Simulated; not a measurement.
# PdMn3N, r2SCANh: a self-consistent calculation at fixed positions

Program: an electronic-structure code (development build), plane waves with its own PAW datasets. The cell is a known structure type with other elements put in, then strained and with its atoms displaced. It was generated, and needn't be a real material.

## Input

Lengths are in Å, energies in eV and positions fractional. Keys for the starting density, mixing and convergence are left out.

```yaml
crystal:
  lattice:
    - [3.925265, -0.00448, 0.007435]
    - [-0.00448, 3.975847, 0.023587]
    - [0.007435, 0.023587, 3.940081]
  atoms:
    - { symbol: Pd, position: [0.955932, 0.992249, 0.945418], spin: 1.0 }
    - { symbol: Mn, position: [0.982979, 0.475994, 0.491891], spin: 4.5 }
    - { symbol: Mn, position: [0.447729, 0.029464, 0.480732], spin: 4.5 }
    - { symbol: Mn, position: [0.548402, 0.514977, 0.996368], spin: 4.5 }
    - { symbol: "N", position: [0.459967, 0.481561, 0.511778] }
kpoints:
  mp_grid: { grid: [3, 3, 3], shift: [0, 0, 0] }
magnetization:
  spin_polarized: true
scf:
  occupations: { method: fermi_dirac }
hamiltonian:
  pseudopotentials: { kind: paw }
  xc: r2scanh
basis:
  ecutwfc: 500
```

## Result

The hybrid ran on the mesh above. Its free energy and density were then corrected to a 5×5×5 mesh, by adding the change that an r2SCAN run showed between the two meshes.

- Free energy: -19081.9280 eV per cell, -3816.3856 eV per atom (its zero depends on the PAW datasets)
- Valence electrons: 68
- k-points at the start of the run: 14
- Spin: collinear
- Total spin moment of the cell: about 3.9 μB

Electrons near each atom are the smooth valence density's integral over a sphere (radii in Å: Pd 1.40, Mn 1.40, N 1.02). The spheres may overlap, only waves up to 11 Å⁻¹ are summed, and the values aren't ionic charges. The spin moments are the program's own, from other spheres that don't overlap.

| Atom | Electrons | Spin moment, μB |
|---|---|---|
| Pd 1 | 17.55 | 0.12 |
| Mn 2 | 14.86 | -3.22 |
| Mn 3 | 14.87 | 3.19 |
| Mn 4 | 14.75 | 3.42 |
| N 5 | 5.27 | -0.04 |

Long-wave Fourier components of the smooth valence density, as its integral over the cell times exp(-iG·r), in electrons:

| h k l | d, Å | Re | Im |
|---|---|---|---|
| 0 1 0 | 3.976 | -1.91 | -2.67 |
| 0 0 1 | 3.940 | -2.63 | 3.23 |
| 1 0 0 | 3.925 | -1.24 | 3.82 |
| 0 1 1 | 2.815 | 3.36 | 7.74 |
| 1 -1 0 | 2.796 | 5.08 | -3.59 |
| 1 1 0 | 2.790 | 3.15 | -3.06 |
| 1 0 1 | 2.786 | 1.72 | 12.5 |
| 0 1 -1 | 2.782 | 4.24 | 2.58 |
| 1 0 -1 | 2.775 | 4.41 | 5.00 |
| 1 1 1 | 2.289 | 28.7 | 6.41 |
| 1 -1 -1 | 2.287 | 30.8 | -1.07 |
| 1 -1 1 | 2.274 | 28.4 | 8.11 |
| 1 1 -1 | 2.265 | 30.8 | -2.81 |
| 0 2 0 | 1.988 | 30.8 | -0.70 |

This state isn't known to be the ground state.
